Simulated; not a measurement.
# ReCaBa2O6, r2SCAN +U with spin-orbit coupling: a self-consistent calculation at fixed positions

Program: an electronic-structure code (development build), plane waves with its own PAW datasets. The cell is a known structure type with other elements put in, at an estimated volume. It was generated, and needn't be a real material.

## Input

Lengths are in Å, energies in eV and positions fractional. Keys for the starting density, mixing and convergence are left out.

```yaml
crystal:
  lattice:
    - [0.0, 4.17860814, 4.17860814]
    - [4.17860814, 0.0, 4.17860814]
    - [4.17860814, 4.17860814, 0.0]
  atoms:
    - { symbol: Re, position: [0.0, 0.0, 0.0] }
    - { symbol: Ca, position: [0.5, 0.5, 0.5] }
    - { symbol: Ba, position: [0.25, 0.25, 0.25] }
    - { symbol: Ba, position: [0.75, 0.75, 0.75] }
    - { symbol: O, position: [0.772818116, 0.227181884, 0.227181884] }
    - { symbol: O, position: [0.227181884, 0.772818116, 0.772818116] }
    - { symbol: O, position: [0.227181884, 0.772818116, 0.227181884] }
    - { symbol: O, position: [0.772818116, 0.227181884, 0.772818116] }
    - { symbol: O, position: [0.227181884, 0.227181884, 0.772818116] }
    - { symbol: O, position: [0.772818116, 0.772818116, 0.227181884] }
kpoints:
  mp_grid: { grid: [4, 4, 4], shift: [0.0, 0.0, 0.0] }
magnetization:
  noncollinear: true
  spin_orbit: true
scf:
  occupations: { method: fermi_dirac }
hamiltonian:
  pseudopotentials: { kind: paw_fr }
  xc: r2scan
  hubbard:
    projectors: all-electron-ortho-atomic
    sites: [{ species: Re, l: d, u_eff: 2.77 }]
basis:
  ecutwfc: 500
```

## Result

- Free energy: -27999.6681 eV per cell, -2799.9668 eV per atom (its zero depends on the PAW datasets)
- Energy extrapolated to zero smearing: -27999.5967 eV per cell
- Valence electrons: 81
- k-points at the start of the run: 8
- Spin: spinor wavefunctions, with every site's spin moment under 0.01 μB

Electrons near each atom are the smooth valence density's integral over a sphere (radii in Å: Re 1.40, Ca 1.40, Ba 1.40, O 0.95). The spheres may overlap, only waves up to 11 Å⁻¹ are summed, and the values aren't ionic charges.

| Atom | Electrons |
|---|---|
| Re 1 | 14.88 |
| Ca 2 | 8.78 |
| Ba 3 | 7.35 |
| Ba 4 | 7.35 |
| O 5 | 5.77 |
| O 6 | 5.77 |
| O 7 | 5.77 |
| O 8 | 5.77 |
| O 9 | 5.77 |
| O 10 | 5.77 |

Eigenvalues of the Hubbard occupation matrices (spin and orbital together):

- Re 1 5d: 0.38 0.38 0.42 0.42 0.42 0.42 0.56 0.56 0.56 0.56

Long-wave Fourier components of the smooth valence density, as the integral over the cell of the density times exp(-iG·r), in electrons:

| h k l | d, Å | Re | Im |
|---|---|---|---|
| 0 0 1 | 4.825 | 8.34 | 0.00 |
| 0 1 0 | 4.825 | 8.34 | 0.00 |
| 1 0 0 | 4.825 | 8.34 | 0.00 |
| 1 1 1 | 4.825 | 8.34 | 0.00 |
| 0 1 1 | 4.179 | 17.6 | 0.00 |
| 1 0 1 | 4.179 | 17.6 | 0.00 |
| 1 1 0 | 4.179 | 17.6 | 0.00 |
| 0 1 -1 | 2.955 | 11.8 | 0.00 |
| 1 0 -1 | 2.955 | 11.8 | 0.00 |
| 1 1 2 | 2.955 | 11.8 | 0.00 |
| 1 2 1 | 2.955 | 11.8 | 0.00 |
| 1 -1 0 | 2.955 | 11.8 | 0.00 |
| 2 1 1 | 2.955 | 11.8 | 0.00 |
| 0 1 2 | 2.520 | 0.64 | 0.00 |

A later search on this cell and these settings reached a state 23 meV per atom lower, so the state above isn't the ground state.
